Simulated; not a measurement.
# Pt2Si2Nb, a composed functional: a self-consistent calculation at fixed positions

Program: an electronic-structure code (development build), plane waves with its own PAW datasets. The cell is a known structure type with other elements put in, then strained and with its atoms displaced. It was generated, and needn't be a real material.

## Input

Lengths are in Å, energies in eV and positions fractional. Keys for the starting density, mixing and convergence are left out.

```yaml
crystal:
  lattice:
    - [0.084513, 3.963752, 0.035088]
    - [4.106578, 0.084513, 0.017158]
    - [2.075723, 1.983596, -4.538186]
  atoms:
    - { symbol: Pt, position: [0.729341, 0.23913, 0.539714] }
    - { symbol: Pt, position: [0.238635, 0.764812, 0.49332] }
    - { symbol: Si, position: [0.344399, 0.413916, 0.28162] }
    - { symbol: Si, position: [0.615743, 0.659479, 0.732799] }
    - { symbol: Nb, position: [0.015102, 0.992079, 0.004561] }
kpoints:
  mp_grid: { grid: [3, 3, 3], shift: [0, 0, 0] }
magnetization:
  spin_polarized: false
scf:
  occupations: { method: gaussian, width: 0.0105 }
hamiltonian:
  pseudopotentials: { kind: paw }
  xc:
    exchange: pbe
    correlation: pbe
    exx: { coeff: 0.218, omega: 0.321 }
basis:
  ecutwfc: 420
```

## Result

The hybrid ran on the mesh above. Its free energy and density were then corrected to a 5×5×4 mesh, by adding the change that a PBE run showed between the two meshes.

- Free energy: -30876.9833 eV per cell, -6175.3967 eV per atom (its zero depends on the PAW datasets)
- Valence electrons: 57
- k-points at the start of the run: 14
- Spin: not polarised

Electrons near each atom are the smooth valence density's integral over a sphere (radii in Å: Pt 1.40, Si 1.40, Nb 1.40). The spheres may overlap, only waves up to 11 Å⁻¹ are summed, and the values aren't ionic charges.

| Atom | Electrons |
|---|---|
| Pt 1 | 17.75 |
| Pt 2 | 17.79 |
| Si 3 | 4.54 |
| Si 4 | 4.62 |
| Nb 5 | 11.07 |

Long-wave Fourier components of the smooth valence density, as its integral over the cell times exp(-iG·r), in electrons:

| h k l | d, Å | Re | Im |
|---|---|---|---|
| 0 0 1 | 4.564 | -19.3 | 2.70 |
| 0 1 0 | 3.754 | 7.89 | 1.01 |
| 0 1 1 | 3.732 | 7.99 | 0.58 |
| 1 0 0 | 3.657 | 5.13 | -1.16 |
| 1 0 1 | 3.610 | 2.90 | -1.18 |
| 1 1 1 | 2.911 | -12.8 | -0.48 |
| 1 -1 0 | 2.792 | -12.6 | -2.54 |
| 1 1 0 | 2.475 | 22.7 | 1.36 |
| 0 1 -1 | 2.453 | 1.99 | -0.12 |
| 0 1 2 | 2.435 | 2.33 | 0.48 |
| 1 1 2 | 2.434 | 21.7 | -2.44 |
| 1 0 -1 | 2.433 | 8.85 | 0.40 |
| 1 0 2 | 2.393 | 9.99 | -1.19 |
| 1 -1 -1 | 2.389 | 21.1 | 2.87 |

This state isn't known to be the ground state.
